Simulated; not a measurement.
# Li2P2H4O4, a composed functional: a self-consistent calculation at fixed positions

Program: an electronic-structure code (development build), plane waves with its own PAW datasets. The cell is a known structure type with other elements put in, at an estimated volume, with no exact symmetry. It was generated, and needn't be a real material.

## Input

Lengths are in Å, energies in eV and positions fractional. Keys for the starting density, mixing and convergence are left out.

```yaml
crystal:
  lattice:
    - [-0.28676448, 5.43238577, 0.01025262]
    - [4.89586372, -2.96878534, 0.02283551]
    - [2.04563494, -0.12269434, -6.38065856]
  atoms:
    - { symbol: Li, position: [0.236945, 0.990772, 0.015861] }
    - { symbol: Li, position: [0.779046, 0.002247, 0.996109] }
    - { symbol: P, position: [0.803851, 0.610081, 0.727181] }
    - { symbol: P, position: [0.163823, 0.375177, 0.277131] }
    - { symbol: H, position: [0.665579, 0.720967, 0.566327] }
    - { symbol: H, position: [0.948379, 0.269, 0.410123] }
    - { symbol: H, position: [0.354507, 0.314624, 0.421401] }
    - { symbol: H, position: [0.028013, 0.690094, 0.582153] }
    - { symbol: O, position: [0.913848, 0.830511, 0.867546] }
    - { symbol: O, position: [0.08043, 0.154005, 0.131367] }
    - { symbol: O, position: [0.635565, 0.288522, 0.860987] }
    - { symbol: O, position: [0.387274, 0.741676, 0.142437] }
kpoints:
  mp_grid: { grid: [4, 4, 3], shift: [0.5, 0.5, 0.0] }
magnetization:
  spin_polarized: false
scf:
  occupations: { method: fermi_dirac, width: 0.0134 }
  lower_state_search: "off"
hamiltonian:
  pseudopotentials: { kind: paw }
  xc: { exchange: { slater: 0.14, b88: 0.86 }, correlation: pbe }
basis:
  ecutwfc: 420
```

## Result

- Free energy: -4242.2888 eV per cell, -353.5241 eV per atom (its zero depends on the PAW datasets)
- Energy extrapolated to zero smearing: -4242.2888 eV per cell
- Valence electrons: 44
- k-points at the start of the run: 24
- Spin: not polarised

Electrons near each atom are the smooth valence density's integral over a sphere (radii in Å: Li 1.40, P 1.39, H 0.66, O 0.95). The spheres may overlap, only waves up to 11 Å⁻¹ are summed, and the values aren't ionic charges.

| Atom | Electrons |
|---|---|
| Li 1 | 3.83 |
| Li 2 | 4.17 |
| P 3 | 7.27 |
| P 4 | 6.35 |
| H 5 | 0.71 |
| H 6 | 0.90 |
| H 7 | 0.70 |
| H 8 | 0.80 |
| O 9 | 5.81 |
| O 10 | 5.77 |
| O 11 | 5.86 |
| O 12 | 5.68 |

Long-wave Fourier components of the smooth valence density, as its integral over the cell times exp(-iG·r), in electrons:

| h k l | d, Å | Re | Im |
|---|---|---|---|
| 0 0 1 | 6.393 | 15.8 | -0.30 |
| 1 -1 0 | 4.859 | 6.44 | -0.28 |
| 0 1 0 | 4.517 | 3.49 | 0.41 |
| 1 0 0 | 4.450 | 5.38 | 1.09 |
| 0 1 1 | 4.351 | 4.92 | -1.16 |
| 1 -1 -1 | 4.217 | -14.0 | -0.81 |
| 1 0 1 | 3.925 | -13.4 | 0.39 |
| 1 -1 1 | 3.594 | 15.8 | -0.28 |
| 1 0 -1 | 3.430 | 14.2 | 0.23 |
| 0 1 -1 | 3.259 | 10.1 | 1.48 |
| 0 0 2 | 3.196 | -0.78 | -0.06 |
| 0 1 2 | 3.078 | 9.50 | -1.48 |
| 1 -1 -2 | 2.898 | -8.51 | -0.14 |
| 1 -2 -1 | 2.823 | -1.35 | 0.37 |

This state isn't known to be the ground state.
